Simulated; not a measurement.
# Hg3Sr3O6, a composed functional: a self-consistent calculation at fixed positions

Program: an electronic-structure code (development build), plane waves with its own PAW datasets. The cell is a slab in vacuum. It was generated, and needn't be a real material.

## Input

Lengths are in Å, energies in eV and positions fractional. Keys for the starting density, mixing and convergence are left out.

```yaml
crystal:
  lattice:
    - [3.70263, 0.0, 0.0]
    - [1.790362, 3.225999, 0.0]
    - [0.0, 0.0, 33.26144311]
  atoms:
    - { symbol: Hg, position: [0.380358, 0.866002, 0.43633456] }
    - { symbol: Hg, position: [0.634016, 0.359941, 0.25555115] }
    - { symbol: Hg, position: [0.018456, 0.393355, 0.61828229] }
    - { symbol: Sr, position: [0.383401, 0.719953, 0.71070155] }
    - { symbol: Sr, position: [0.635719, 0.193733, 0.52674585] }
    - { symbol: Sr, position: [4.0e-05, 0.562273, 0.34546227] }
    - { symbol: O, position: [0.007731, 0.36873, 0.67332187] }
    - { symbol: O, position: [0.370701, 0.840497, 0.49232072] }
    - { symbol: O, position: [0.632348, 0.328468, 0.31040305] }
    - { symbol: O, position: [0.007322, 0.430214, 0.5626232] }
    - { symbol: O, position: [0.643763, 0.063551, 0.74444885] }
    - { symbol: O, position: [0.386854, 0.899814, 0.3795412] }
kpoints:
  mp_grid: { grid: [6, 6, 1], shift: [0.0, 0.5, 0.0] }
magnetization:
  spin_polarized: false
scf:
  occupations: { method: fermi_dirac }
  lower_state_search: "off"
hamiltonian:
  pseudopotentials: { kind: paw }
  xc:
    exchange: { pbe: { weight: 1.0, kappa: 0.595, mu: 0.1766 } }
    correlation: pbe
efield:
  axis: 3
  dipole_correction: true
basis:
  ecutwfc: 420
```

## Result

- Free energy: -55133.8482 eV per cell, -4594.4873 eV per atom (its zero depends on the PAW datasets)
- Energy extrapolated to zero smearing: -55133.7185 eV per cell
- Valence electrons: 126
- k-points at the start of the run: 18
- Spin: not polarised

Electrons near each atom are the smooth valence density's integral over a sphere (radii in Å: Hg 1.40, Sr 1.40, O 0.95). The spheres may overlap, only waves up to 11 Å⁻¹ are summed, and the values aren't ionic charges.

| Atom | Electrons |
|---|---|
| Hg 1 | 19.13 |
| Hg 2 | 18.83 |
| Hg 3 | 19.26 |
| Sr 4 | 8.24 |
| Sr 5 | 8.28 |
| Sr 6 | 8.29 |
| O 7 | 5.73 |
| O 8 | 5.75 |
| O 9 | 5.76 |
| O 10 | 5.76 |
| O 11 | 5.43 |
| O 12 | 5.73 |

Long-wave Fourier components of the smooth valence density, as its integral over the cell times exp(-iG·r), in electrons:

| h k l | d, Å | Re | Im |
|---|---|---|---|
| 0 0 1 | 33.261 | -72.5 | -7.45 |
| 0 0 2 | 16.631 | -10.4 | -1.74 |
| 0 0 3 | 11.087 | 21.5 | 7.85 |
| 0 0 4 | 8.315 | 8.76 | 5.10 |
| 0 0 5 | 6.652 | -4.08 | -15.9 |
| 0 0 6 | 5.544 | -19.2 | 7.88 |
| 0 0 7 | 4.752 | 9.04 | 0.31 |
| 0 0 8 | 4.158 | 13.9 | 4.30 |
| 0 0 9 | 3.696 | -4.91 | -2.10 |
| 0 0 10 | 3.326 | -16.3 | -17.4 |
| 1 0 0 | 3.237 | -10.9 | -0.04 |
| 0 1 0 | 3.226 | -12.9 | -11.0 |
| 1 0 1 | 3.222 | 9.06 | 32.2 |
| 1 0 -1 | 3.222 | -6.08 | -10.9 |

This state isn't known to be the ground state.
